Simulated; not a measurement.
# In2LiRu, HSE06: a self-consistent calculation at fixed positions

Program: an electronic-structure code (development build), plane waves with its own PAW datasets. The cell is strained, with displaced atoms. It was generated, and needn't be a real material.

## Input

Lengths are in Å, energies in eV and positions fractional. Keys for the starting density, mixing and convergence are left out.

```yaml
crystal:
  lattice:
    - [-0.010924, 3.25845, 3.244053]
    - [3.203984, 0.024585, 3.208544]
    - [3.219596, 3.238553, 0.008973]
  atoms:
    - { symbol: In, position: [0.244527, 0.277469, 0.256799], spin: 0.0 }
    - { symbol: In, position: [0.746694, 0.754814, 0.759356], spin: 0.0 }
    - { symbol: Li, position: [0.98504, 0.023151, 0.032391], spin: 0.0 }
    - { symbol: Ru, position: [0.530905, 0.469479, 0.473836], spin: 2.0 }
kpoints:
  mp_grid: { grid: [3, 3, 3], shift: [0, 0, 0] }
magnetization:
  spin_polarized: true
scf:
  occupations: { method: fermi_dirac }
hamiltonian:
  pseudopotentials: { kind: paw }
  xc: hse06
basis:
  ecutwfc: 420
```

## Result

The hybrid ran on the mesh above. Its free energy and density were then corrected to a 5×5×5 mesh, by adding the change that a PBE run showed between the two meshes.

- Free energy: -17289.1295 eV per cell, -4322.2824 eV per atom (its zero depends on the PAW datasets)
- Valence electrons: 45
- k-points at the start of the run: 14
- Spin: collinear, with every site's spin moment under 0.01 μB

Electrons near each atom are the smooth valence density's integral over a sphere (radii in Å: In 1.40, Li 1.40, Ru 1.40). The spheres may overlap, only waves up to 11 Å⁻¹ are summed, and the values aren't ionic charges.

| Atom | Electrons |
|---|---|
| In 1 | 11.62 |
| In 2 | 11.62 |
| Li 3 | 2.96 |
| Ru 4 | 15.28 |

Long-wave Fourier components of the smooth valence density, as its integral over the cell times exp(-iG·r), in electrons:

| h k l | d, Å | Re | Im |
|---|---|---|---|
| 1 0 0 | 3.749 | -9.12 | 2.48 |
| 1 1 1 | 3.732 | -8.35 | -2.59 |
| 0 0 1 | 3.719 | -9.16 | -2.37 |
| 0 1 0 | 3.695 | -10.4 | -2.42 |
| 1 0 1 | 3.236 | -3.76 | -0.15 |
| 1 1 0 | 3.221 | -3.67 | 1.07 |
| 0 1 1 | 3.217 | -4.31 | 5.42 |
| 2 1 1 | 2.299 | 20.0 | -1.59 |
| 1 0 -1 | 2.286 | 19.4 | -1.12 |
| 1 1 2 | 2.283 | 19.2 | -0.42 |
| 1 -1 0 | 2.280 | 19.2 | -0.81 |
| 0 1 -1 | 2.268 | 19.7 | -0.29 |
| 1 2 1 | 2.267 | 18.8 | -0.70 |
| 2 0 1 | 1.958 | -4.15 | 1.19 |

This state isn't known to be the ground state.
